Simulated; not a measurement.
# NSnCa3Mg2Na2Sb2, a composed functional: a self-consistent calculation at fixed positions

Program: an electronic-structure code (development build), plane waves with its own PAW datasets. The cell is a stack of two films. It was generated, and needn't be a real material.

## Input

Lengths are in Å, energies in eV and positions fractional. Keys for the starting density, mixing and convergence are left out.

```yaml
crystal:
  lattice:
    - [4.654689, -0.005785, -0.016876]
    - [0.005785, -4.695323, 0.002111]
    - [-0.045736, -0.00572, 12.722092]
  atoms:
    - { symbol: "N", position: [0.478216, 0.139049, 0.293927] }
    - { symbol: Sn, position: [0.962219, 0.706814, 0.097263] }
    - { symbol: Ca, position: [0.453712, 0.222941, 0.098101] }
    - { symbol: Ca, position: [0.994523, 0.200911, 0.299563] }
    - { symbol: Ca, position: [0.479073, 0.685127, 0.291553] }
    - { symbol: Mg, position: [0.59369, 0.936329, 0.470297] }
    - { symbol: Mg, position: [0.102543, 0.452253, 0.477536] }
    - { symbol: Na, position: [0.60099, 0.440249, 0.844323] }
    - { symbol: Na, position: [0.142028, 0.00418, 0.686242] }
    - { symbol: Sb, position: [0.62616, 0.433332, 0.608858] }
    - { symbol: Sb, position: [0.143402, 0.947019, 0.905281] }
kpoints:
  mp_grid: { grid: [4, 4, 2], shift: [0.5, 0.0, 0.5] }
magnetization:
  spin_polarized: false
scf:
  occupations: { method: cold, width: 0.0202 }
  lower_state_search: "off"
hamiltonian:
  pseudopotentials: { kind: paw }
  xc: { exchange: slater, correlation: lda }
basis:
  ecutwfc: 420
```

## Result

- Free energy: -30982.6330 eV per cell, -2816.6030 eV per atom (its zero depends on the PAW datasets)
- Energy extrapolated to zero smearing: -30982.6329 eV per cell
- Valence electrons: 117
- k-points at the start of the run: 16
- Spin: not polarised

Electrons near each atom are the smooth valence density's integral over a sphere (radii in Å: N 1.02, Sn 1.40, Ca 1.40, Mg 1.40, Na 1.40, Sb 1.40). The spheres may overlap, only waves up to 11 Å⁻¹ are summed, and the values aren't ionic charges.

| Atom | Electrons |
|---|---|
| N 1 | 4.74 |
| Sn 2 | 12.31 |
| Ca 3 | 8.50 |
| Ca 4 | 8.73 |
| Ca 5 | 8.79 |
| Mg 6 | 8.93 |
| Mg 7 | 9.01 |
| Na 8 | 8.26 |
| Na 9 | 8.30 |
| Sb 10 | 13.21 |
| Sb 11 | 13.14 |

Long-wave Fourier components of the smooth valence density, as its integral over the cell times exp(-iG·r), in electrons:

| h k l | d, Å | Re | Im |
|---|---|---|---|
| 0 0 1 | 12.722 | -4.77 | -6.93 |
| 0 0 2 | 6.361 | 4.42 | -0.92 |
| 0 1 0 | 4.695 | 1.10 | -3.67 |
| 1 0 0 | 4.655 | -3.44 | -3.59 |
| 0 1 1 | 4.406 | 10.6 | 7.48 |
| 0 1 -1 | 4.404 | 6.72 | 9.30 |
| 1 0 -1 | 4.381 | 10.0 | -8.79 |
| 1 0 1 | 4.361 | 11.3 | -7.04 |
| 0 0 3 | 4.241 | -2.52 | 7.54 |
| 0 1 2 | 3.779 | -4.09 | 16.2 |
| 0 1 -2 | 3.776 | -2.72 | -4.80 |
| 1 0 -2 | 3.769 | -2.92 | 1.83 |
| 1 0 2 | 3.744 | 12.6 | 1.15 |
| 1 1 0 | 3.310 | 9.02 | -7.26 |

This state isn't known to be the ground state.
